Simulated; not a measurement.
# K2F2Si2O8, r2SCAN: a self-consistent calculation at fixed positions

Program: an electronic-structure code (development build), plane waves with its own PAW datasets. The cell is a known structure type with other elements put in, then strained and with its atoms displaced. It was generated, and needn't be a real material.

## Input

Lengths are in Å, energies in eV and positions fractional. Keys for the starting density, mixing and convergence are left out.

```yaml
crystal:
  lattice:
    - [2.563943, 4.257349, -0.027418]
    - [-2.579811, 4.266511, 0.101437]
    - [-0.217533, 0.072145, 9.193093]
  atoms:
    - { symbol: K, position: [0.994249, 0.99994, 0.253085] }
    - { symbol: K, position: [0.032735, 0.968508, 0.74798] }
    - { symbol: F, position: [0.357809, 0.30969, 0.072357] }
    - { symbol: F, position: [0.644305, 0.681224, 0.55739] }
    - { symbol: Si, position: [0.333381, 0.37222, 0.436841] }
    - { symbol: Si, position: [0.692205, 0.634208, 0.947918] }
    - { symbol: O, position: [0.599426, 0.422109, 0.993785] }
    - { symbol: O, position: [0.972572, 0.622966, 0.985303] }
    - { symbol: O, position: [0.381765, 0.967332, 0.003817] }
    - { symbol: O, position: [0.00703, 0.635566, 0.494548] }
    - { symbol: O, position: [0.622201, 0.377457, 0.47968] }
    - { symbol: O, position: [0.396151, 0.005156, 0.495425] }
    - { symbol: O, position: [0.33088, 0.357529, 0.264371] }
    - { symbol: O, position: [0.671717, 0.653197, 0.762156] }
kpoints:
  mp_grid: { grid: [4, 4, 2], shift: [0.5, 0.0, 0.5] }
magnetization:
  spin_polarized: false
scf:
  occupations: { method: gaussian, width: 0.0153 }
  lower_state_search: "off"
hamiltonian:
  pseudopotentials: { kind: paw }
  xc: r2scan
basis:
  ecutwfc: 500
```

## Result

- Free energy: -10510.0474 eV per cell, -750.7177 eV per atom (its zero depends on the PAW datasets)
- Energy extrapolated to zero smearing: -10510.0472 eV per cell
- Valence electrons: 88
- k-points at the start of the run: 16
- Spin: not polarised

Electrons near each atom are the smooth valence density's integral over a sphere (radii in Å: K 1.40, F 0.96, Si 1.40, O 0.95). The spheres may overlap, only waves up to 11 Å⁻¹ are summed, and the values aren't ionic charges.

| Atom | Electrons |
|---|---|
| K 1 | 7.82 |
| K 2 | 7.82 |
| F 3 | 6.45 |
| F 4 | 6.51 |
| Si 5 | 7.40 |
| Si 6 | 8.96 |
| O 7 | 5.88 |
| O 8 | 5.90 |
| O 9 | 5.50 |
| O 10 | 5.66 |
| O 11 | 5.79 |
| O 12 | 5.58 |
| O 13 | 5.73 |
| O 14 | 5.61 |

Long-wave Fourier components of the smooth valence density, as its integral over the cell times exp(-iG·r), in electrons:

| h k l | d, Å | Re | Im |
|---|---|---|---|
| 0 0 1 | 9.184 | -0.42 | -1.27 |
| 0 0 2 | 4.592 | 19.1 | -0.94 |
| 0 1 0 | 4.407 | -6.21 | 3.91 |
| 1 0 0 | 4.395 | -6.66 | -0.14 |
| 1 1 0 | 4.261 | -2.95 | -0.38 |
| 0 1 1 | 4.053 | -16.3 | -4.59 |
| 1 0 -1 | 4.017 | 12.1 | -5.77 |
| 1 0 1 | 3.914 | -12.2 | -3.29 |
| 0 1 -1 | 3.898 | 13.9 | -4.86 |
| 1 1 1 | 3.890 | 13.8 | 2.04 |
| 1 1 -1 | 3.842 | -14.9 | 3.43 |
| 0 1 2 | 3.262 | -14.3 | 0.72 |
| 1 0 -2 | 3.229 | -14.5 | -1.23 |
| 1 1 2 | 3.150 | -15.1 | 1.33 |

This state isn't known to be the ground state.
